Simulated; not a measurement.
# SnCl, r2SCAN: a self-consistent calculation at fixed positions

Program: an electronic-structure code (development build), plane waves with its own PAW datasets. The cell is a known structure type with other elements put in, then strained and with its atoms displaced. It was generated, and needn't be a real material.

## Input

Lengths are in Å, energies in eV and positions fractional. Keys for the starting density, mixing and convergence are left out.

```yaml
crystal:
  lattice:
    - [-3.011836, 3.066034, -0.00225]
    - [3.038957, 0.024293, 3.313731]
    - [3.009474, 3.063707, 0.049611]
  atoms:
    - { symbol: Sn, position: [0.076275, 0.059397, 0.017904] }
    - { symbol: Cl, position: [0.494306, 0.957006, 0.548938] }
kpoints:
  mp_grid: { grid: [5, 6, 5], shift: [0.0, 0.0, 0.5] }
magnetization:
  spin_polarized: false
scf:
  occupations: { method: fermi_dirac }
  lower_state_search: "off"
hamiltonian:
  pseudopotentials: { kind: paw }
  xc: r2scan
basis:
  ecutwfc: 500
```

## Result

- Free energy: -7122.4344 eV per cell, -3561.2172 eV per atom (its zero depends on the PAW datasets)
- Energy extrapolated to zero smearing: -7122.4138 eV per cell
- Valence electrons: 21
- k-points at the start of the run: 76
- Spin: not polarised

Electrons near each atom are the smooth valence density's integral over a sphere (radii in Å: Sn 1.40, Cl 1.28). The spheres may overlap, only waves up to 11 Å⁻¹ are summed, and the values aren't ionic charges.

| Atom | Electrons |
|---|---|
| Sn 1 | 11.93 |
| Cl 2 | 6.16 |

Long-wave Fourier components of the smooth valence density, as its integral over the cell times exp(-iG·r), in electrons:

| h k l | d, Å | Re | Im |
|---|---|---|---|
| 0 1 1 | 3.633 | 3.89 | -4.16 |
| 1 -1 0 | 3.599 | 5.00 | 0.02 |
| 1 0 0 | 3.595 | 3.87 | -4.38 |
| 0 0 1 | 3.557 | 5.05 | 0.26 |
| 0 1 0 | 3.287 | 11.8 | -2.09 |
| 1 0 1 | 3.065 | 10.3 | -5.54 |
| 1 -1 -1 | 3.010 | 11.6 | 0.32 |
| 1 1 1 | 2.259 | 5.48 | -5.01 |
| 1 -2 -1 | 2.239 | 7.55 | 1.87 |
| 1 -1 1 | 2.224 | 7.53 | -2.29 |
| 1 0 -1 | 2.201 | 7.28 | -1.50 |
| 2 -1 0 | 2.149 | 6.51 | -3.52 |
| 0 1 2 | 2.147 | 6.40 | -3.83 |
| 0 2 1 | 1.970 | 2.13 | -4.21 |

This state isn't known to be the ground state.
